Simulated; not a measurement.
# OAs2Eu4, a composed functional: a self-consistent calculation at fixed positions

Program: an electronic-structure code (development build), plane waves with its own PAW datasets. The cell is a slab in vacuum. It was generated, and needn't be a real material.

## Input

Lengths are in Å, energies in eV and positions fractional. Keys for the starting density, mixing and convergence are left out.

```yaml
crystal:
  lattice:
    - [4.847407, 0.0, 0.0]
    - [-2.423723, 8.537716, 0.0]
    - [0.0, 0.0, 15.811361]
  atoms:
    - { symbol: O, position: [0.517903, 0.019661, 0.034064] }
    - { symbol: As, position: [0.903831, 0.832149, 0.213127] }
    - { symbol: As, position: [0.137743, 0.350718, 0.135463] }
    - { symbol: Eu, position: [0.712736, 0.488634, 0.267161], spin: 7.0 }
    - { symbol: Eu, position: [0.358042, 0.724917, 0.066228], spin: 7.0 }
    - { symbol: Eu, position: [0.027608, 0.016972, 0.020771], spin: 7.0 }
    - { symbol: Eu, position: [0.519886, 0.060047, 0.165902], spin: 7.0 }
kpoints:
  mp_grid: { grid: [4, 2, 1], shift: [0.0, 0.5, 0.0] }
magnetization:
  spin_polarized: true
scf:
  occupations: { method: fermi_dirac }
hamiltonian:
  pseudopotentials: { kind: paw }
  xc: { exchange: r2scan, correlation: pbe }
basis:
  ecutwfc: 500
```

## Result

- Free energy: -45416.1682 eV per cell, -6488.0240 eV per atom (its zero depends on the PAW datasets)
- Energy extrapolated to zero smearing: -45416.0400 eV per cell
- Valence electrons: 104
- k-points at the start of the run: 4
- Spin: collinear
- Total spin moment of the cell: about 28.0 μB

Electrons near each atom are the smooth valence density's integral over a sphere (radii in Å: O 0.95, As 1.40, Eu 1.40). The spheres may overlap, only waves up to 11 Å⁻¹ are summed, and the values aren't ionic charges. The spin moments are the program's own, from other spheres that don't overlap.

| Atom | Electrons | Spin moment, μB |
|---|---|---|
| O 1 | 5.73 | -0.11 |
| As 2 | 13.99 | -0.16 |
| As 3 | 13.89 | -0.21 |
| Eu 4 | 14.74 | 6.90 |
| Eu 5 | 14.74 | 6.76 |
| Eu 6 | 14.81 | 6.64 |
| Eu 7 | 14.90 | 6.34 |

Long-wave Fourier components of the smooth valence density, as its integral over the cell times exp(-iG·r), in electrons:

| h k l | d, Å | Re | Im |
|---|---|---|---|
| 0 0 1 | 15.811 | 57.2 | -66.5 |
| 0 1 0 | 8.538 | 16.5 | 7.12 |
| 0 0 2 | 7.906 | -6.77 | -48.6 |
| 0 1 1 | 7.513 | 26.2 | 3.82 |
| 0 1 -1 | 7.513 | 19.8 | 3.94 |
| 0 1 2 | 5.801 | 19.2 | -12.0 |
| 0 1 -2 | 5.801 | 20.1 | 15.3 |
| 0 0 3 | 5.271 | -7.45 | -5.96 |
| 1 -1 0 | 4.663 | 2.73 | -0.51 |
| 1 0 0 | 4.663 | 2.17 | 0.12 |
| 0 1 3 | 4.485 | -0.28 | -1.75 |
| 0 1 -3 | 4.485 | 4.24 | 17.7 |
| 1 -1 1 | 4.473 | -10.0 | 12.2 |
| 1 -1 -1 | 4.473 | 4.90 | 15.8 |

This state isn't known to be the ground state.
